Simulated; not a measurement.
# In2Nd6, PBE +U: a self-consistent calculation at fixed positions

Program: an electronic-structure code (development build), plane waves with its own PAW datasets. The cell matches entry 2310950 of the Crystallography Open Database, at 0.970 times its volume per atom.

## Input

Lengths are in Å, energies in eV and positions fractional. Keys for the starting density, mixing and convergence are left out.

```yaml
crystal:
  lattice:
    - [4.88029672, 4.88029672, 0.0]
    - [0.0, 4.88029672, 4.88029672]
    - [4.88029672, 0.0, 4.88029672]
  atoms:
    - { symbol: In, position: [0.0, 0.0, 0.0] }
    - { symbol: In, position: [0.5, 0.5, 0.5] }
    - { symbol: Nd, position: [0.0, 0.5, 0.0] }
    - { symbol: Nd, position: [0.5, 0.0, 0.5] }
    - { symbol: Nd, position: [0.0, 0.0, 0.5] }
    - { symbol: Nd, position: [0.5, 0.5, 0.0] }
    - { symbol: Nd, position: [0.0, 0.5, 0.5] }
    - { symbol: Nd, position: [0.5, 0.0, 0.0] }
kpoints:
  mp_grid: { grid: [3, 3, 3], shift: [0.0, 0.0, 0.0] }
magnetization:
  spin_polarized: true
scf:
  occupations: { method: cold, width: 0.046 }
hamiltonian:
  pseudopotentials: { kind: paw }
  xc: pbe
  hubbard:
    projectors: all-electron-ortho-atomic
    sites: [{ species: Nd, l: f, u: 5.65, j: 0.87 }]
basis:
  ecutwfc: 420
```

## Result

- Free energy: -55186.9929 eV per cell, -6898.3741 eV per atom (its zero depends on the PAW datasets)
- Energy extrapolated to zero smearing: -55186.9926 eV per cell
- Valence electrons: 110
- k-points at the start of the run: 14 (the crystal's symmetry wasn't imposed)
- Spin: collinear
- Total spin moment of the cell: about 20.9 μB

Electrons near each atom are the smooth valence density's integral over a sphere (radii in Å: In 1.40, Nd 1.40). The spheres may overlap, only waves up to 11 Å⁻¹ are summed, and the values aren't ionic charges. The spin moments are the program's own, from other spheres that don't overlap.

| Atom | Electrons | Spin moment, μB |
|---|---|---|
| In 1 | 11.54 | -0.04 |
| In 2 | 11.54 | -0.04 |
| Nd 3 | 11.58 | 3.30 |
| Nd 4 | 11.58 | 3.30 |
| Nd 5 | 11.58 | 3.30 |
| Nd 6 | 11.58 | 3.30 |
| Nd 7 | 11.58 | 3.30 |
| Nd 8 | 11.58 | 3.30 |

Long-wave Fourier components of the smooth valence density, as its integral over the cell times exp(-iG·r), in electrons:

| h k l | d, Å | Re | Im |
|---|---|---|---|
| 0 1 1 | 4.880 | 0.54 | 0.00 |
| 1 0 1 | 4.880 | 0.54 | 0.00 |
| 1 1 0 | 4.880 | 0.54 | 0.00 |
| 0 1 -1 | 3.451 | 1.90 | 0.00 |
| 1 0 -1 | 3.451 | 1.90 | 0.00 |
| 1 1 2 | 3.451 | 1.90 | 0.00 |
| 1 2 1 | 3.451 | 1.90 | 0.00 |
| 1 -1 0 | 3.451 | 1.90 | 0.00 |
| 2 1 1 | 3.451 | 1.90 | 0.00 |
| 0 0 2 | 2.818 | 49.8 | 0.00 |
| 0 2 0 | 2.818 | 49.8 | 0.00 |
| 2 0 0 | 2.818 | 49.8 | 0.00 |
| 2 2 2 | 2.818 | 49.8 | 0.00 |
| 0 2 2 | 2.440 | 40.8 | 0.00 |

This state isn't known to be the ground state. An open f shell has many self-consistent states, and a run often ends in a higher one.
